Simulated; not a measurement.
# Au2Ba2, PBE: a self-consistent calculation at fixed positions

Program: an electronic-structure code (development build), plane waves with its own PAW datasets. The cell is a known structure type with other elements put in, at an estimated volume, with no exact symmetry. It was generated, and needn't be a real material.

## Input

Lengths are in Å, energies in eV and positions fractional. Keys for the starting density, mixing and convergence are left out.

```yaml
crystal:
  lattice:
    - [2.62026739, 4.61669081, 0.0518916]
    - [-2.62390444, 4.6187905, 0.03571872]
    - [0.01733369, 0.0542132, 5.82169223]
  atoms:
    - { symbol: Au, position: [0.995767, 0.005379, 0.010291] }
    - { symbol: Au, position: [0.994485, 0.01023, 0.496885] }
    - { symbol: Ba, position: [0.324506, 0.353852, 0.253985] }
    - { symbol: Ba, position: [0.667936, 0.667665, 0.750397] }
kpoints:
  mp_grid: { grid: [4, 4, 3], shift: [0.0, 0.0, 0.0] }
magnetization:
  spin_polarized: false
scf:
  occupations: { method: fermi_dirac }
  lower_state_search: "off"
hamiltonian:
  pseudopotentials: { kind: paw }
  xc: pbe
basis:
  ecutwfc: 420
```

## Result

- Free energy: -38200.2283 eV per cell, -9550.0571 eV per atom (its zero depends on the PAW datasets)
- Energy extrapolated to zero smearing: -38200.1820 eV per cell
- Valence electrons: 58
- k-points at the start of the run: 26
- Spin: not polarised

Electrons near each atom are the smooth valence density's integral over a sphere (radii in Å: Au 1.40, Ba 1.40). The spheres may overlap, only waves up to 11 Å⁻¹ are summed, and the values aren't ionic charges.

| Atom | Electrons |
|---|---|
| Au 1 | 17.80 |
| Au 2 | 17.81 |
| Ba 3 | 7.36 |
| Ba 4 | 7.36 |

Long-wave Fourier components of the smooth valence density, as its integral over the cell times exp(-iG·r), in electrons:

| h k l | d, Å | Re | Im |
|---|---|---|---|
| 0 0 1 | 5.821 | -0.19 | -1.40 |
| 1 1 0 | 4.617 | 25.1 | -0.32 |
| 0 1 0 | 4.562 | 24.1 | -1.06 |
| 1 0 0 | 4.558 | 25.0 | 0.81 |
| 1 1 1 | 3.651 | 8.11 | -1.30 |
| 1 0 1 | 3.615 | -7.96 | -1.32 |
| 0 1 1 | 3.598 | -7.51 | -0.10 |
| 1 1 -1 | 3.585 | -7.87 | 1.66 |
| 0 1 -1 | 3.584 | 7.58 | 1.13 |
| 1 0 -1 | 3.564 | 7.85 | 1.31 |
| 0 0 2 | 2.910 | 16.1 | -0.84 |
| 1 2 0 | 2.656 | 25.9 | -1.98 |
| 2 1 0 | 2.654 | 25.9 | 0.15 |
| 1 -1 0 | 2.622 | 25.4 | 2.09 |

This state isn't known to be the ground state.
